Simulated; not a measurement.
# Os3Tb3Ga9, PBE: a self-consistent calculation at fixed positions

Program: an electronic-structure code (development build), plane waves with its own PAW datasets. The cell matches entry 1536155 of the Crystallography Open Database, at 0.986 times its volume per atom.

## Input

Lengths are in Å, energies in eV and positions fractional. Keys for the starting density, mixing and convergence are left out.

```yaml
crystal:
  lattice:
    - [6.378653, 0.0, 0.0]
    - [0.0, 6.378653, 0.0]
    - [0.0, 0.0, 6.378653]
  atoms:
    - { symbol: Os, position: [0.0, 0.5, 0.5] }
    - { symbol: Os, position: [0.5, 0.0, 0.5] }
    - { symbol: Os, position: [0.5, 0.5, 0.0] }
    - { symbol: Tb, position: [0.5, 0.0, 0.0] }
    - { symbol: Tb, position: [0.0, 0.5, 0.0] }
    - { symbol: Tb, position: [0.0, 0.0, 0.5] }
    - { symbol: Ga, position: [0.0, 0.0, 0.0] }
    - { symbol: Ga, position: [0.29015, 0.29015, 0.29015] }
    - { symbol: Ga, position: [0.70985, 0.29015, 0.29015] }
    - { symbol: Ga, position: [0.70985, 0.70985, 0.29015] }
    - { symbol: Ga, position: [0.29015, 0.70985, 0.29015] }
    - { symbol: Ga, position: [0.29015, 0.70985, 0.70985] }
    - { symbol: Ga, position: [0.70985, 0.70985, 0.70985] }
    - { symbol: Ga, position: [0.70985, 0.29015, 0.70985] }
    - { symbol: Ga, position: [0.29015, 0.29015, 0.70985] }
kpoints:
  mp_grid: { grid: [3, 3, 3], shift: [0.5, 0.5, 0.5] }
magnetization:
  spin_polarized: false
scf:
  occupations: { method: fermi_dirac }
  lower_state_search: "off"
hamiltonian:
  pseudopotentials: { kind: paw }
  xc: pbe
basis:
  ecutwfc: 420
```

## Result

- Free energy: -98023.9225 eV per cell, -6534.9282 eV per atom (its zero depends on the PAW datasets)
- Energy extrapolated to zero smearing: -98022.7861 eV per cell
- Valence electrons: 222
- k-points at the start of the run: 4
- Spin: not polarised

Electrons near each atom are the smooth valence density's integral over a sphere (radii in Å: Os 1.40, Tb 1.40, Ga 1.40). The spheres may overlap, only waves up to 11 Å⁻¹ are summed, and the values aren't ionic charges.

| Atom | Electrons |
|---|---|
| Os 1 | 14.95 |
| Os 2 | 14.95 |
| Os 3 | 14.95 |
| Tb 4 | 16.98 |
| Tb 5 | 16.98 |
| Tb 6 | 16.98 |
| Ga 7 | 11.83 |
| Ga 8 | 12.30 |
| Ga 9 | 12.30 |
| Ga 10 | 12.30 |
| Ga 11 | 12.30 |
| Ga 12 | 12.30 |
| Ga 13 | 12.30 |
| Ga 14 | 12.30 |
| Ga 15 | 12.30 |

Long-wave Fourier components of the smooth valence density, as its integral over the cell times exp(-iG·r), in electrons:

| h k l | d, Å | Re | Im |
|---|---|---|---|
| 0 0 1 | 6.379 | -9.09 | 0.00 |
| 0 1 0 | 6.379 | -9.09 | 0.00 |
| 1 0 0 | 6.379 | -9.09 | 0.00 |
| 0 1 1 | 4.510 | -11.1 | 0.00 |
| 0 1 -1 | 4.510 | -11.1 | 0.00 |
| 1 0 1 | 4.510 | -11.1 | 0.00 |
| 1 0 -1 | 4.510 | -11.1 | 0.00 |
| 1 1 0 | 4.510 | -11.1 | 0.00 |
| 1 -1 0 | 4.510 | -11.1 | 0.00 |
| 1 1 1 | 3.683 | 1.45 | 0.00 |
| 1 1 -1 | 3.683 | 1.45 | 0.00 |
| 1 -1 1 | 3.683 | 1.45 | 0.00 |
| 1 -1 -1 | 3.683 | 1.45 | 0.00 |
| 0 0 2 | 3.189 | 9.11 | 0.00 |

This state isn't known to be the ground state.
